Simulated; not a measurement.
# V2Mg2O6, PBE: a self-consistent calculation at fixed positions

Program: an electronic-structure code (development build), plane waves with its own PAW datasets. The cell is strained, with displaced atoms. It was generated, and needn't be a real material.

## Input

Lengths are in Å, energies in eV and positions fractional. Keys for the starting density, mixing and convergence are left out.

```yaml
crystal:
  lattice:
    - [5.216779, 0.012888, -0.028749]
    - [2.596189, -4.992334, 0.004187]
    - [0.028466, 0.019414, -5.225931]
  atoms:
    - { symbol: V, position: [0.29601, 0.341274, 0.008079] }
    - { symbol: V, position: [0.684114, 0.632469, 0.00995] }
    - { symbol: Mg, position: [0.188058, 0.615522, 0.503223] }
    - { symbol: Mg, position: [0.790099, 0.390095, 0.510439] }
    - { symbol: O, position: [0.526321, 0.485899, 0.76219] }
    - { symbol: O, position: [0.007528, 0.491699, 0.243933] }
    - { symbol: O, position: [0.485321, 0.514851, 0.258887] }
    - { symbol: O, position: [0.035349, 0.478893, 0.735505] }
    - { symbol: O, position: [0.008776, 0.002355, 0.512997] }
    - { symbol: O, position: [0.50697, 0.011966, 0.010415] }
kpoints:
  mp_grid: { grid: [4, 4, 4], shift: [0.0, 0.0, 0.5] }
magnetization:
  spin_polarized: false
scf:
  occupations: { method: fermi_dirac }
  lower_state_search: "off"
hamiltonian:
  pseudopotentials: { kind: paw }
  xc: pbe
basis:
  ecutwfc: 420
```

## Result

- Free energy: -13082.4904 eV per cell, -1308.2490 eV per atom (its zero depends on the PAW datasets)
- Energy extrapolated to zero smearing: -13082.3254 eV per cell
- Valence electrons: 82
- k-points at the start of the run: 32
- Spin: not polarised

Electrons near each atom are the smooth valence density's integral over a sphere (radii in Å: V 1.40, Mg 1.40, O 0.95). The spheres may overlap, only waves up to 11 Å⁻¹ are summed, and the values aren't ionic charges.

| Atom | Electrons |
|---|---|
| V 1 | 13.63 |
| V 2 | 12.84 |
| Mg 3 | 10.58 |
| Mg 4 | 10.53 |
| O 5 | 5.77 |
| O 6 | 5.82 |
| O 7 | 5.76 |
| O 8 | 5.80 |
| O 9 | 5.57 |
| O 10 | 5.75 |

Long-wave Fourier components of the smooth valence density, as its integral over the cell times exp(-iG·r), in electrons:

| h k l | d, Å | Re | Im |
|---|---|---|---|
| 0 0 1 | 5.226 | 3.89 | -0.35 |
| 0 1 0 | 4.999 | -36.3 | -2.33 |
| 1 0 0 | 4.634 | -1.65 | -1.21 |
| 1 1 0 | 4.616 | -4.20 | -0.99 |
| 0 1 -1 | 3.626 | -1.18 | -1.71 |
| 0 1 1 | 3.599 | 1.93 | -1.17 |
| 1 0 1 | 3.490 | -21.8 | 1.20 |
| 1 1 1 | 3.470 | -24.5 | 0.66 |
| 1 1 -1 | 3.449 | -24.6 | -2.28 |
| 1 0 -1 | 3.445 | -20.3 | -1.22 |
| 1 -1 0 | 2.814 | 3.28 | -0.01 |
| 1 2 0 | 2.802 | 3.04 | 4.43 |
| 0 0 2 | 2.613 | 19.7 | -4.00 |
| 2 1 0 | 2.608 | 19.3 | 5.54 |

This state isn't known to be the ground state.
